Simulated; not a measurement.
# WC, PBE with spin-orbit coupling: a self-consistent calculation at fixed positions

Program: an electronic-structure code (development build), plane waves with its own PAW datasets. The cell matches entry 2102268 of the Crystallography Open Database, at 1.038 times its volume per atom.

## Input

Lengths are in Å, energies in eV and positions fractional. Keys for the starting density, mixing and convergence are left out.

```yaml
crystal:
  lattice:
    - [2.93508935, 0.0, 0.0]
    - [-1.46754468, 2.54186452, 0.0]
    - [0.0, 0.0, 2.86635118]
  atoms:
    - { symbol: W, position: [0.0, 0.0, 0.0], spin: 1, spin_axis: [0.0, 0.0, 1.0] }
    - { symbol: C, position: [0.66667, 0.33333, 0.5] }
kpoints:
  mp_grid: { grid: [7, 7, 6], shift: [0.0, 0.0, 0.5] }
magnetization:
  noncollinear: true
  spin_orbit: true
scf:
  occupations: { method: methfessel_paxton, width: 0.014 }
hamiltonian:
  pseudopotentials: { kind: paw_fr }
  xc: pbe
basis:
  ecutwfc: 420
```

## Result

- Free energy: -10660.6766 eV per cell, -5330.3383 eV per atom (its zero depends on the PAW datasets)
- Energy extrapolated to zero smearing: -10660.6766 eV per cell
- Valence electrons: 18
- k-points at the start of the run: 36
- Spin: spinor wavefunctions, with every site's spin moment under 0.01 μB

Electrons near each atom are the smooth valence density's integral over a sphere (radii in Å: W 1.40, C 1.06). The spheres may overlap, only waves up to 11 Å⁻¹ are summed, and the values aren't ionic charges.

| Atom | Electrons |
|---|---|
| W 1 | 12.86 |
| C 2 | 4.03 |

Long-wave Fourier components of the smooth valence density, as its integral over the cell times exp(-iG·r), in electrons:

| h k l | d, Å | Re | Im |
|---|---|---|---|
| 0 0 1 | 2.866 | 4.66 | 0.00 |
| 0 1 0 | 2.542 | 4.91 | -1.63 |
| 1 0 0 | 2.542 | 4.91 | 1.63 |
| 1 -1 0 | 2.542 | 4.91 | -1.63 |
| 0 1 1 | 1.902 | 4.00 | 0.94 |
| 0 1 -1 | 1.902 | 4.00 | 0.94 |
| 1 0 1 | 1.902 | 4.00 | -0.94 |
| 1 0 -1 | 1.902 | 4.00 | -0.94 |
| 1 -1 1 | 1.902 | 4.00 | 0.94 |
| 1 -1 -1 | 1.902 | 4.00 | 0.94 |
| 1 1 0 | 1.468 | 2.14 | 0.00 |
| 1 -2 0 | 1.468 | 2.14 | 0.00 |
| 2 -1 0 | 1.468 | 2.14 | 0.00 |
| 0 0 2 | 1.433 | 1.93 | 0.00 |

This state isn't known to be the ground state.
